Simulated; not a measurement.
# O6Ba2YOs, r2SCAN: a self-consistent calculation at fixed positions

Program: an electronic-structure code (development build), plane waves with its own PAW datasets. The cell is a known structure type with other elements put in, at an estimated volume. It was generated, and needn't be a real material.

## Input

Lengths are in Å, energies in eV and positions fractional. Keys for the starting density, mixing and convergence are left out.

```yaml
crystal:
  lattice:
    - [0.0, 4.224161, 4.224161]
    - [4.224161, 0.0, 4.224161]
    - [4.224161, 4.224161, 0.0]
  atoms:
    - { symbol: O, position: [0.7343, 0.2657, 0.2657] }
    - { symbol: O, position: [0.2657, 0.7343, 0.2657] }
    - { symbol: O, position: [0.2657, 0.7343, 0.7343] }
    - { symbol: O, position: [0.7343, 0.2657, 0.7343] }
    - { symbol: O, position: [0.2657, 0.2657, 0.7343] }
    - { symbol: O, position: [0.7343, 0.7343, 0.2657] }
    - { symbol: Ba, position: [0.25, 0.25, 0.25] }
    - { symbol: Ba, position: [0.75, 0.75, 0.75] }
    - { symbol: "Y", position: [0.0, 0.0, 0.0] }
    - { symbol: Os, position: [0.5, 0.5, 0.5] }
kpoints:
  mp_grid: { grid: [4, 4, 4], shift: [0.0, 0.0, 0.0] }
magnetization:
  spin_polarized: false
scf:
  occupations: { method: fermi_dirac }
  lower_state_search: "off"
hamiltonian:
  pseudopotentials: { kind: paw }
  xc: r2scan
basis:
  ecutwfc: 500
```

## Result

- Free energy: -30609.1776 eV per cell, -3060.9178 eV per atom (its zero depends on the PAW datasets)
- Energy extrapolated to zero smearing: -30609.0627 eV per cell
- Valence electrons: 83
- k-points at the start of the run: 8
- Spin: not polarised

Electrons near each atom are the smooth valence density's integral over a sphere (radii in Å: O 0.95, Ba 1.40, Y 1.40, Os 1.40). The spheres may overlap, only waves up to 11 Å⁻¹ are summed, and the values aren't ionic charges.

| Atom | Electrons |
|---|---|
| O 1 | 5.72 |
| O 2 | 5.72 |
| O 3 | 5.72 |
| O 4 | 5.72 |
| O 5 | 5.72 |
| O 6 | 5.72 |
| Ba 7 | 7.34 |
| Ba 8 | 7.34 |
| Y 9 | 9.10 |
| Os 10 | 15.38 |

Long-wave Fourier components of the smooth valence density, as its integral over the cell times exp(-iG·r), in electrons:

| h k l | d, Å | Re | Im |
|---|---|---|---|
| 0 0 1 | 4.878 | -7.77 | 0.00 |
| 0 1 0 | 4.878 | -7.77 | 0.00 |
| 1 0 0 | 4.878 | -7.77 | 0.00 |
| 1 1 1 | 4.878 | -7.77 | 0.00 |
| 0 1 1 | 4.224 | 18.5 | 0.00 |
| 1 0 1 | 4.224 | 18.5 | 0.00 |
| 1 1 0 | 4.224 | 18.5 | 0.00 |
| 0 1 -1 | 2.987 | 12.1 | 0.00 |
| 1 0 -1 | 2.987 | 12.1 | 0.00 |
| 1 1 2 | 2.987 | 12.1 | 0.00 |
| 1 2 1 | 2.987 | 12.1 | 0.00 |
| 1 -1 0 | 2.987 | 12.1 | 0.00 |
| 2 1 1 | 2.987 | 12.1 | 0.00 |
| 0 1 2 | 2.547 | -2.33 | 0.00 |

This state isn't known to be the ground state.
